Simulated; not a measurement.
# Bi2Te2K2, PBE: a self-consistent calculation at fixed positions

Program: an electronic-structure code (development build), plane waves with its own PAW datasets. The cell is a known structure type with other elements put in, then strained and with its atoms displaced. It was generated, and needn't be a real material.

## Input

Lengths are in Å, energies in eV and positions fractional. Keys for the starting density, mixing and convergence are left out.

```yaml
crystal:
  lattice:
    - [2.623296, 4.570558, 0.033236]
    - [-2.549133, 4.52774, 0.102261]
    - [-0.130547, 0.147957, 9.845535]
  atoms:
    - { symbol: Bi, position: [0.320777, 0.318068, 0.711595] }
    - { symbol: Bi, position: [0.683262, 0.666543, 0.255228] }
    - { symbol: Te, position: [0.987166, 0.974144, 0.003509] }
    - { symbol: Te, position: [0.047728, 0.996463, 0.488054] }
    - { symbol: K, position: [0.380428, 0.348034, 0.260737] }
    - { symbol: K, position: [0.684561, 0.666311, 0.726117] }
kpoints:
  mp_grid: { grid: [4, 4, 2], shift: [0.5, 0.5, 0.5] }
magnetization:
  spin_polarized: false
scf:
  occupations: { method: fermi_dirac }
  lower_state_search: "off"
hamiltonian:
  pseudopotentials: { kind: paw }
  xc: pbe
basis:
  ecutwfc: 420
```

## Result

- Free energy: -41826.9113 eV per cell, -6971.1519 eV per atom (its zero depends on the PAW datasets)
- Energy extrapolated to zero smearing: -41826.8309 eV per cell
- Valence electrons: 80
- k-points at the start of the run: 16
- Spin: not polarised

Electrons near each atom are the smooth valence density's integral over a sphere (radii in Å: Bi 1.40, Te 1.40, K 1.40). The spheres may overlap, only waves up to 11 Å⁻¹ are summed, and the values aren't ionic charges.

| Atom | Electrons |
|---|---|
| Bi 1 | 12.77 |
| Bi 2 | 12.75 |
| Te 3 | 13.90 |
| Te 4 | 13.91 |
| K 5 | 7.95 |
| K 6 | 7.95 |

Long-wave Fourier components of the smooth valence density, as its integral over the cell times exp(-iG·r), in electrons:

| h k l | d, Å | Re | Im |
|---|---|---|---|
| 0 0 1 | 9.840 | -5.51 | -1.93 |
| 0 0 2 | 4.920 | -9.54 | -4.35 |
| 1 1 0 | 4.547 | 5.62 | 0.36 |
| 1 0 0 | 4.528 | 7.48 | -0.98 |
| 0 1 0 | 4.462 | 7.35 | 2.07 |
| 1 1 1 | 4.176 | -2.47 | 0.39 |
| 1 0 -1 | 4.127 | -5.81 | 4.83 |
| 0 1 1 | 4.123 | 9.41 | 3.50 |
| 1 0 1 | 4.100 | 10.6 | 6.62 |
| 1 1 -1 | 4.081 | 7.51 | 9.07 |
| 0 1 -1 | 4.007 | -5.68 | 2.70 |
| 1 1 2 | 3.391 | 36.0 | 3.81 |
| 0 1 2 | 3.370 | 31.5 | 4.18 |
| 1 0 -2 | 3.346 | 34.4 | -6.91 |

This state isn't known to be the ground state.
